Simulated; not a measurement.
# Cr4Ru2O8, LDA +U: a self-consistent calculation at fixed positions

Program: an electronic-structure code (development build), plane waves with its own PAW datasets. The cell is a known structure type with other elements put in, at an estimated volume. It was generated, and needn't be a real material.

## Input

Lengths are in Å, energies in eV and positions fractional. Keys for the starting density, mixing and convergence are left out.

```yaml
crystal:
  lattice:
    - [-2.847177, 0.0, 4.787183]
    - [2.847177, 0.0, 4.787183]
    - [2.847177, 5.576531, 0.0]
  atoms:
    - { symbol: Cr, position: [0.48166, 0.48166, 0.25] }
    - { symbol: Cr, position: [0.76834, 0.76834, 0.25] }
    - { symbol: Cr, position: [0.51834, 0.51834, 0.75] }
    - { symbol: Cr, position: [0.23166, 0.23166, 0.75] }
    - { symbol: Ru, position: [0.125, 0.125, 0.25] }
    - { symbol: Ru, position: [0.875, 0.875, 0.75] }
    - { symbol: O, position: [0.32268, 0.13702, 0.09838] }
    - { symbol: O, position: [0.13702, 0.32268, 0.40162] }
    - { symbol: O, position: [0.2646, 0.7757, 0.40162] }
    - { symbol: O, position: [0.7757, 0.2646, 0.09838] }
    - { symbol: O, position: [0.67732, 0.86298, 0.90162] }
    - { symbol: O, position: [0.86298, 0.67732, 0.59838] }
    - { symbol: O, position: [0.7354, 0.2243, 0.59838] }
    - { symbol: O, position: [0.2243, 0.7354, 0.90162] }
kpoints:
  mp_grid: { grid: [4, 4, 3], shift: [0.0, 0.0, 0.5] }
magnetization:
  spin_polarized: false
scf:
  occupations: { method: fermi_dirac }
  lower_state_search: "off"
hamiltonian:
  pseudopotentials: { kind: paw }
  xc: lda
  hubbard:
    projectors: all-electron-ortho-atomic
    sites:
      - { species: Cr, l: d, u_eff: 4.51 }
      - { species: Ru, l: d, u_eff: 2.17 }
basis:
  ecutwfc: 420
```

## Result

- Free energy: -29209.0751 eV per cell, -2086.3625 eV per atom (its zero depends on the PAW datasets)
- Energy extrapolated to zero smearing: -29209.0064 eV per cell
- Valence electrons: 136
- k-points at the start of the run: 17
- Spin: not polarised

Electrons near each atom are the smooth valence density's integral over a sphere (radii in Å: Cr 1.40, Ru 1.40, O 0.95). The spheres may overlap, only waves up to 11 Å⁻¹ are summed, and the values aren't ionic charges.

| Atom | Electrons |
|---|---|
| Cr 1 | 13.53 |
| Cr 2 | 13.53 |
| Cr 3 | 13.53 |
| Cr 4 | 13.53 |
| Ru 5 | 18.94 |
| Ru 6 | 18.94 |
| O 7 | 5.99 |
| O 8 | 5.99 |
| O 9 | 5.99 |
| O 10 | 5.99 |
| O 11 | 5.99 |
| O 12 | 5.99 |
| O 13 | 5.99 |
| O 14 | 5.99 |

Eigenvalues of the Hubbard occupation matrices (for one spin):

- Cr 1 3d: 0.08 0.20 0.26 0.90 0.97
- Cr 2 3d: 0.08 0.20 0.26 0.90 0.97
- Cr 3 3d: 0.08 0.20 0.26 0.90 0.97
- Cr 4 3d: 0.08 0.20 0.26 0.90 0.97
- Ru 5 4d: 0.46 0.48 0.48 0.79 0.93
- Ru 6 4d: 0.46 0.48 0.48 0.79 0.93

Long-wave Fourier components of the smooth valence density, as its integral over the cell times exp(-iG·r), in electrons:

| h k l | d, Å | Re | Im |
|---|---|---|---|
| 0 1 0 | 4.482 | 0.26 | 0.00 |
| 0 1 1 | 4.482 | -0.26 | 0.00 |
| 1 0 0 | 4.482 | 0.26 | 0.00 |
| 1 0 -1 | 4.482 | 0.26 | 0.00 |
| 1 1 1 | 3.632 | -18.2 | 0.00 |
| 1 1 -1 | 3.632 | 18.2 | 0.00 |
| 1 0 1 | 2.960 | -11.2 | 0.00 |
| 0 1 2 | 2.960 | -11.2 | 0.00 |
| 0 1 -1 | 2.960 | 11.2 | 0.00 |
| 1 0 -2 | 2.960 | -11.2 | 0.00 |
| 0 0 2 | 2.788 | -42.5 | 0.00 |
| 1 2 0 | 2.701 | -39.1 | 0.00 |
| 1 2 1 | 2.701 | -39.1 | 0.00 |
| 2 1 0 | 2.701 | -39.1 | 0.00 |

This state isn't known to be the ground state.
